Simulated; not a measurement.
# Sc3Au3Si3, r2SCAN: a self-consistent calculation at fixed positions

Program: an electronic-structure code (development build), plane waves with its own PAW datasets. The cell is a known structure type with other elements put in, at an estimated volume. It was generated, and needn't be a real material.

## Input

Lengths are in Å, energies in eV and positions fractional. Keys for the starting density, mixing and convergence are left out.

```yaml
crystal:
  lattice:
    - [3.35254, 5.806768, 0.0]
    - [-3.35254, 5.806768, 0.0]
    - [0.0, 0.0, 4.108069]
  atoms:
    - { symbol: Sc, position: [0.5618, 0.4382, 0.5] }
    - { symbol: Sc, position: [0.4382, 0.0, 0.5] }
    - { symbol: Sc, position: [0.0, 0.5618, 0.5] }
    - { symbol: Au, position: [0.2434, 0.7566, 0.0] }
    - { symbol: Au, position: [0.7566, 0.0, 0.0] }
    - { symbol: Au, position: [0.0, 0.2434, 0.0] }
    - { symbol: Si, position: [0.6667, 0.6666, 0.0] }
    - { symbol: Si, position: [0.3333, 0.3334, 0.0] }
    - { symbol: Si, position: [0.0, 0.0, 0.5] }
kpoints:
  mp_grid: { grid: [3, 3, 5], shift: [0.0, 0.0, 0.0] }
magnetization:
  spin_polarized: false
scf:
  occupations: { method: fermi_dirac }
  lower_state_search: "off"
hamiltonian:
  pseudopotentials: { kind: paw }
  xc: r2scan
basis:
  ecutwfc: 500
```

## Result

- Free energy: -47836.3026 eV per cell, -5315.1447 eV per atom (its zero depends on the PAW datasets)
- Energy extrapolated to zero smearing: -47836.2624 eV per cell
- Valence electrons: 102
- k-points at the start of the run: 12
- Spin: not polarised

Electrons near each atom are the smooth valence density's integral over a sphere (radii in Å: Sc 1.40, Au 1.40, Si 1.40). The spheres may overlap, only waves up to 11 Å⁻¹ are summed, and the values aren't ionic charges.

| Atom | Electrons |
|---|---|
| Sc 1 | 9.48 |
| Sc 2 | 9.48 |
| Sc 3 | 9.48 |
| Au 4 | 18.07 |
| Au 5 | 18.07 |
| Au 6 | 18.07 |
| Si 7 | 3.52 |
| Si 8 | 3.52 |
| Si 9 | 3.50 |

Long-wave Fourier components of the smooth valence density, as the integral over the cell of the density times exp(-iG·r), in electrons:

| h k l | d, Å | Re | Im |
|---|---|---|---|
| 0 1 0 | 5.807 | 10.0 | 0.00 |
| 1 0 0 | 5.807 | 10.0 | 0.00 |
| 1 1 0 | 5.807 | 10.0 | 0.00 |
| 0 0 1 | 4.108 | 22.0 | 0.00 |
| 0 1 1 | 3.354 | 16.8 | 0.00 |
| 0 1 -1 | 3.354 | 16.8 | 0.00 |
| 1 0 1 | 3.354 | 16.8 | 0.00 |
| 1 0 -1 | 3.354 | 16.8 | 0.00 |
| 1 1 1 | 3.354 | 16.8 | 0.00 |
| 1 1 -1 | 3.354 | 16.8 | 0.00 |
| 1 -1 0 | 3.353 | -15.1 | 14.6 |
| 1 2 0 | 3.353 | -15.1 | 14.6 |
| 2 1 0 | 3.353 | -15.1 | -14.6 |
| 0 2 0 | 2.903 | 3.35 | 0.00 |

This state isn't known to be the ground state.
